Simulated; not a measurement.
# Nb2Co2F8, PBE +U: a self-consistent calculation at fixed positions

Program: an electronic-structure code (development build), plane waves with its own PAW datasets. The cell is a known structure type with other elements put in, then strained and with its atoms displaced. It was generated, and needn't be a real material.

## Input

Lengths are in Å, energies in eV and positions fractional. Keys for the starting density, mixing and convergence are left out.

```yaml
crystal:
  lattice:
    - [3.876635, 0.059931, 0.016742]
    - [1.834172, -6.925742, -0.221496]
    - [-0.023286, -0.183978, -5.402312]
  atoms:
    - { symbol: Nb, position: [0.165127, 0.701743, 0.021056] }
    - { symbol: Nb, position: [0.802026, 0.310263, 0.541152] }
    - { symbol: Co, position: [0.59736, 0.83304, 0.479985] }
    - { symbol: Co, position: [0.434778, 0.170605, 0.014364] }
    - { symbol: F, position: [0.321461, 0.413304, 0.795306] }
    - { symbol: F, position: [0.683996, 0.616768, 0.291474] }
    - { symbol: F, position: [0.321359, 0.333767, 0.276068] }
    - { symbol: F, position: [0.665303, 0.684373, 0.766621] }
    - { symbol: F, position: [0.540922, 0.922912, 0.187227] }
    - { symbol: F, position: [0.417083, 0.047953, 0.650624] }
    - { symbol: F, position: [0.91379, 0.172072, 0.977942] }
    - { symbol: F, position: [0.056633, 0.854904, 0.480099] }
kpoints:
  mp_grid: { grid: [5, 3, 4], shift: [0.5, 0.0, 0.0] }
magnetization:
  spin_polarized: true
scf:
  occupations: { method: fermi_dirac }
hamiltonian:
  pseudopotentials: { kind: paw }
  xc: pbe
  hubbard:
    projectors: all-electron-ortho-atomic
    sites: [{ species: Co, l: d, u: 7.06, j: 0.53 }]
basis:
  ecutwfc: 420
```

## Result

- Free energy: -25815.1226 eV per cell, -2151.2602 eV per atom (its zero depends on the PAW datasets)
- Energy extrapolated to zero smearing: -25815.0908 eV per cell
- Valence electrons: 116
- k-points at the start of the run: 31
- Spin: collinear
- Total spin moment of the cell: about 0.0 μB

Electrons near each atom are the smooth valence density's integral over a sphere (radii in Å: Nb 1.40, Co 1.39, F 0.96). The spheres may overlap, only waves up to 11 Å⁻¹ are summed, and the values aren't ionic charges. The spin moments are the program's own, from other spheres that don't overlap.

| Atom | Electrons | Spin moment, μB |
|---|---|---|
| Nb 1 | 10.93 | -1.81 |
| Nb 2 | 10.95 | -1.73 |
| Co 3 | 18.65 | 2.35 |
| Co 4 | 17.04 | 2.53 |
| F 5 | 6.72 | 0.02 |
| F 6 | 6.75 | 0.03 |
| F 7 | 6.74 | 0.01 |
| F 8 | 6.77 | 0.02 |
| F 9 | 6.93 | 0.04 |
| F 10 | 6.77 | 0.01 |
| F 11 | 6.77 | 0.02 |
| F 12 | 6.79 | 0.04 |

Long-wave Fourier components of the smooth valence density, as its integral over the cell times exp(-iG·r), in electrons:

| h k l | d, Å | Re | Im |
|---|---|---|---|
| 0 1 0 | 6.941 | 10.8 | 2.04 |
| 0 0 1 | 5.393 | -1.35 | -2.58 |
| 0 1 1 | 4.404 | 3.34 | -19.0 |
| 0 1 -1 | 4.127 | -7.32 | -14.5 |
| 1 0 0 | 3.762 | -27.7 | 2.52 |
| 1 1 0 | 3.704 | -22.0 | 1.17 |
| 0 2 0 | 3.471 | -25.9 | 3.78 |
| 1 0 -1 | 3.122 | -0.45 | -22.1 |
| 1 1 1 | 3.069 | 3.65 | 23.3 |
| 1 0 1 | 3.050 | 1.23 | -16.0 |
| 1 1 -1 | 3.038 | 1.46 | 13.8 |
| 1 -1 0 | 3.016 | 0.49 | -0.24 |
| 0 2 1 | 3.012 | 1.67 | -31.8 |
| 1 2 0 | 2.928 | -1.59 | -6.05 |

This state isn't known to be the ground state.
